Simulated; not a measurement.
# K2Li2Se4Zn2Zr2B2, a composed functional: a self-consistent calculation at fixed positions

Program: an electronic-structure code (development build), plane waves with its own PAW datasets. The cell is a stack of two films. It was generated, and needn't be a real material.

## Input

Lengths are in Å, energies in eV and positions fractional. Keys for the starting density, mixing and convergence are left out.

```yaml
crystal:
  lattice:
    - [3.714609, 0.058157, 0.000576]
    - [1.043311, 3.522831, -0.121797]
    - [0.003479, -0.793764, 23.024515]
  atoms:
    - { symbol: K, position: [0.704292, 0.183828, 0.293039] }
    - { symbol: K, position: [0.355869, 0.885034, 0.629236] }
    - { symbol: Li, position: [0.346847, 0.833087, 0.121124] }
    - { symbol: Li, position: [0.988811, 0.512888, 0.466206] }
    - { symbol: Se, position: [0.665274, 0.184971, 0.051158] }
    - { symbol: Se, position: [0.366062, 0.835654, 0.395519] }
    - { symbol: Se, position: [0.967145, 0.518307, 0.191975] }
    - { symbol: Se, position: [0.674789, 0.169806, 0.538478] }
    - { symbol: Zn, position: [0.773377, 0.38648, 0.84198] }
    - { symbol: Zn, position: [0.288477, 0.845634, 0.844725] }
    - { symbol: Zr, position: [0.232034, 0.362667, 0.737815] }
    - { symbol: Zr, position: [0.757179, 0.880773, 0.937913] }
    - { symbol: B, position: [0.282086, 0.362338, 0.908665] }
    - { symbol: B, position: [0.751578, 0.810134, 0.7627] }
kpoints:
  mp_grid: { grid: [5, 5, 1], shift: [0.5, 0.0, 0.0] }
magnetization:
  spin_polarized: false
scf:
  occupations: { method: cold, width: 0.1311 }
  lower_state_search: "off"
hamiltonian:
  pseudopotentials: { kind: paw }
  xc: { exchange: pbe, correlation: pbe }
basis:
  ecutwfc: 420
```

## Result

- Free energy: -40678.8423 eV per cell, -2905.6316 eV per atom (its zero depends on the PAW datasets)
- Energy extrapolated to zero smearing: -40678.8369 eV per cell
- Valence electrons: 142
- k-points at the start of the run: 13
- Spin: not polarised

Electrons near each atom are the smooth valence density's integral over a sphere (radii in Å: K 1.40, Li 1.40, Se 1.40, Zn 1.40, Zr 1.40, B 1.15). The spheres may overlap, only waves up to 11 Å⁻¹ are summed, and the values aren't ionic charges.

| Atom | Electrons |
|---|---|
| K 1 | 7.90 |
| K 2 | 7.97 |
| Li 3 | 2.57 |
| Li 4 | 2.56 |
| Se 5 | 14.84 |
| Se 6 | 14.78 |
| Se 7 | 14.80 |
| Se 8 | 14.86 |
| Zn 9 | 11.86 |
| Zn 10 | 11.88 |
| Zr 11 | 10.17 |
| Zr 12 | 10.08 |
| B 13 | 2.77 |
| B 14 | 2.73 |

Long-wave Fourier components of the smooth valence density, as its integral over the cell times exp(-iG·r), in electrons:

| h k l | d, Å | Re | Im |
|---|---|---|---|
| 0 0 1 | 22.983 | 9.43 | 10.1 |
| 0 0 2 | 11.492 | -0.23 | 13.1 |
| 0 0 3 | 7.661 | -18.9 | 1.40 |
| 0 0 4 | 5.746 | -8.30 | -10.2 |
| 0 0 5 | 4.597 | 12.3 | -4.05 |
| 0 0 6 | 3.830 | -0.96 | -31.9 |
| 1 0 0 | 3.545 | -12.2 | 14.4 |
| 1 0 1 | 3.514 | 17.7 | 7.07 |
| 0 1 0 | 3.500 | 8.69 | -8.07 |
| 0 1 -1 | 3.496 | -9.15 | -7.08 |
| 1 0 -1 | 3.492 | 1.52 | 19.2 |
| 0 1 1 | 3.425 | -6.52 | 0.50 |
| 0 1 -2 | 3.414 | 39.5 | -11.1 |
| 1 0 2 | 3.407 | -9.51 | 11.9 |

This state isn't known to be the ground state.
